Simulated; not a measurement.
# O2, r2SCAN: a self-consistent calculation at fixed positions

Program: an electronic-structure code (development build), plane waves with its own PAW datasets. The cell matches entry 1528336 of the Crystallography Open Database, at 0.976 times its volume per atom.

## Input

Lengths are in Å, energies in eV and positions fractional. Keys for the starting density, mixing and convergence are left out.

```yaml
crystal:
  lattice:
    - [2.67994743, 1.70082172, 0.0]
    - [2.67994743, -1.70082172, 0.0]
    - [3.41058155, 0.0, -3.71808853]
  atoms:
    - { symbol: O, position: [0.089, 0.089, 0.847] }
    - { symbol: O, position: [0.911, 0.911, 0.153] }
kpoints:
  mp_grid: { grid: [7, 7, 5], shift: [0.5, 0.5, 0.0] }
magnetization:
  spin_polarized: false
scf:
  occupations: { method: fermi_dirac }
  lower_state_search: "off"
hamiltonian:
  pseudopotentials: { kind: paw }
  xc: r2scan
basis:
  ecutwfc: 500
```

## Result

- Free energy: -1130.7022 eV per cell, -565.3511 eV per atom (its zero depends on the PAW datasets)
- Energy extrapolated to zero smearing: -1130.6408 eV per cell
- Valence electrons: 12
- k-points at the start of the run: 72
- Spin: not polarised

Electrons near each atom are the smooth valence density's integral over a sphere (radii in Å: O 0.95). The spheres may overlap, only waves up to 11 Å⁻¹ are summed, and the values aren't ionic charges.

| Atom | Electrons |
|---|---|
| O 1 | 6.13 |
| O 2 | 6.13 |

Long-wave Fourier components of the smooth valence density, as its integral over the cell times exp(-iG·r), in electrons:

| h k l | d, Å | Re | Im |
|---|---|---|---|
| 0 0 1 | 3.718 | 5.24 | 0.00 |
| 1 0 1 | 2.765 | 7.31 | 0.00 |
| 0 1 1 | 2.765 | 7.31 | 0.00 |
| 1 1 1 | 2.630 | 7.55 | 0.00 |
| 0 1 0 | 2.578 | 6.36 | 0.00 |
| 1 0 0 | 2.578 | 6.36 | 0.00 |
| 1 1 2 | 2.373 | 4.80 | 0.00 |
| 1 0 2 | 1.977 | 1.03 | 0.00 |
| 0 1 2 | 1.977 | 1.03 | 0.00 |
| 1 1 0 | 1.975 | 2.41 | 0.00 |
| 0 0 2 | 1.859 | -2.14 | 0.00 |
| 0 1 -1 | 1.782 | 0.10 | 0.00 |
| 1 0 -1 | 1.782 | 0.10 | 0.00 |
| 1 -1 0 | 1.701 | 4.50 | 0.00 |

This state isn't known to be the ground state.
